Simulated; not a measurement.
# K2SrF6V, r2SCAN: a self-consistent calculation at fixed positions

Program: an electronic-structure code (development build), plane waves with its own PAW datasets. The cell is a known structure type with other elements put in, at an estimated volume. It was generated, and needn't be a real material.

## Input

Lengths are in Å, energies in eV and positions fractional. Keys for the starting density, mixing and convergence are left out.

```yaml
crystal:
  lattice:
    - [0.0, 4.30034823, 4.30034823]
    - [4.30034823, 0.0, 4.30034823]
    - [4.30034823, 4.30034823, 0.0]
  atoms:
    - { symbol: K, position: [0.25, 0.25, 0.25] }
    - { symbol: K, position: [0.75, 0.75, 0.75] }
    - { symbol: Sr, position: [0.5, 0.5, 0.5] }
    - { symbol: F, position: [0.76, 0.24, 0.24] }
    - { symbol: F, position: [0.24, 0.76, 0.24] }
    - { symbol: F, position: [0.24, 0.76, 0.76] }
    - { symbol: F, position: [0.76, 0.24, 0.76] }
    - { symbol: F, position: [0.24, 0.24, 0.76] }
    - { symbol: F, position: [0.76, 0.76, 0.24] }
    - { symbol: V, position: [0.0, 0.0, 0.0] }
kpoints:
  mp_grid: { grid: [4, 4, 4], shift: [0.0, 0.0, 0.0] }
magnetization:
  spin_polarized: false
scf:
  occupations: { method: fermi_dirac }
  lower_state_search: "off"
hamiltonian:
  pseudopotentials: { kind: paw }
  xc: r2scan
basis:
  ecutwfc: 500
```

## Result

- Free energy: -14428.6178 eV per cell, -1442.8618 eV per atom (its zero depends on the PAW datasets)
- Energy extrapolated to zero smearing: -14428.4141 eV per cell
- Valence electrons: 83
- k-points at the start of the run: 8
- Spin: not polarised

Electrons near each atom are the smooth valence density's integral over a sphere (radii in Å: K 1.40, Sr 1.40, F 0.96, V 1.40). The spheres may overlap, only waves up to 11 Å⁻¹ are summed, and the values aren't ionic charges.

| Atom | Electrons |
|---|---|
| K 1 | 7.79 |
| K 2 | 7.79 |
| Sr 3 | 8.40 |
| F 4 | 6.76 |
| F 5 | 6.76 |
| F 6 | 6.76 |
| F 7 | 6.76 |
| F 8 | 6.76 |
| F 9 | 6.76 |
| V 10 | 12.36 |

Long-wave Fourier components of the smooth valence density, as its integral over the cell times exp(-iG·r), in electrons:

| h k l | d, Å | Re | Im |
|---|---|---|---|
| 0 0 1 | 4.966 | 5.98 | 0.00 |
| 0 1 0 | 4.966 | 5.98 | 0.00 |
| 1 0 0 | 4.966 | 5.98 | 0.00 |
| 1 1 1 | 4.966 | 5.98 | 0.00 |
| 0 1 1 | 4.300 | 16.6 | 0.00 |
| 1 0 1 | 4.300 | 16.6 | 0.00 |
| 1 1 0 | 4.300 | 16.6 | 0.00 |
| 0 1 -1 | 3.041 | 12.4 | 0.00 |
| 1 0 -1 | 3.041 | 12.4 | 0.00 |
| 1 1 2 | 3.041 | 12.4 | 0.00 |
| 1 2 1 | 3.041 | 12.4 | 0.00 |
| 1 -1 0 | 3.041 | 12.4 | 0.00 |
| 2 1 1 | 3.041 | 12.4 | 0.00 |
| 0 1 2 | 2.593 | 2.98 | 0.00 |

This state isn't known to be the ground state.
